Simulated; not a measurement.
# Ru3AuIn3Si2, PBEsol: a self-consistent calculation at fixed positions

Program: an electronic-structure code (development build), plane waves with its own PAW datasets. The cell is a known structure type with other elements put in, at an estimated volume. It was generated, and needn't be a real material.

## Input

Lengths are in Å, energies in eV and positions fractional. Keys for the starting density, mixing and convergence are left out.

```yaml
crystal:
  lattice:
    - [6.809234, 0.0, 0.0]
    - [-3.404617, 5.896974, 0.0]
    - [0.0, 0.0, 4.115159]
  atoms:
    - { symbol: Ru, position: [0.4197, 0.0, 0.5] }
    - { symbol: Ru, position: [0.5803, 0.5803, 0.5] }
    - { symbol: Ru, position: [0.0, 0.4197, 0.5] }
    - { symbol: Au, position: [0.0, 0.0, 0.5] }
    - { symbol: In, position: [0.7512, 0.0, 0.0] }
    - { symbol: In, position: [0.2488, 0.2488, 0.0] }
    - { symbol: In, position: [0.0, 0.7512, 0.0] }
    - { symbol: Si, position: [0.3333, 0.6667, 0.0] }
    - { symbol: Si, position: [0.6667, 0.3333, 0.0] }
kpoints:
  mp_grid: { grid: [3, 3, 5], shift: [0.0, 0.0, 0.0] }
magnetization:
  spin_polarized: false
scf:
  occupations: { method: tetrahedron }
  lower_state_search: "off"
hamiltonian:
  pseudopotentials: { kind: paw }
  xc: pbesol
basis:
  ecutwfc: 420
```

## Result

- Free energy: -48270.2727 eV per cell, -5363.3636 eV per atom (its zero depends on the PAW datasets)
- Valence electrons: 114
- k-points at the start of the run: 12
- Spin: not polarised

Electrons near each atom are the smooth valence density's integral over a sphere (radii in Å: Ru 1.40, Au 1.40, In 1.40, Si 1.40). The spheres may overlap, only waves up to 11 Å⁻¹ are summed, and the values aren't ionic charges.

| Atom | Electrons |
|---|---|
| Ru 1 | 14.78 |
| Ru 2 | 14.78 |
| Ru 3 | 14.78 |
| Au 4 | 18.18 |
| In 5 | 11.68 |
| In 6 | 11.68 |
| In 7 | 11.68 |
| Si 8 | 3.23 |
| Si 9 | 3.23 |

Long-wave Fourier components of the smooth valence density, as its integral over the cell times exp(-iG·r), in electrons:

| h k l | d, Å | Re | Im |
|---|---|---|---|
| 1 0 0 | 5.897 | 14.4 | 0.00 |
| 0 1 0 | 5.897 | 14.4 | 0.00 |
| 1 -1 0 | 5.897 | 14.4 | 0.00 |
| 0 0 1 | 4.115 | -18.5 | 0.00 |
| 1 1 0 | 3.405 | -5.55 | -2.88 |
| 2 -1 0 | 3.405 | -5.55 | 2.88 |
| 1 -2 0 | 3.405 | -5.55 | -2.88 |
| 0 1 1 | 3.375 | 2.16 | 0.00 |
| 0 1 -1 | 3.375 | 2.16 | 0.00 |
| 1 0 1 | 3.375 | 2.16 | 0.00 |
| 1 0 -1 | 3.375 | 2.16 | 0.00 |
| 1 -1 1 | 3.375 | 2.16 | 0.00 |
| 1 -1 -1 | 3.375 | 2.16 | 0.00 |
| 2 0 0 | 2.949 | 22.8 | 0.00 |

This state isn't known to be the ground state.
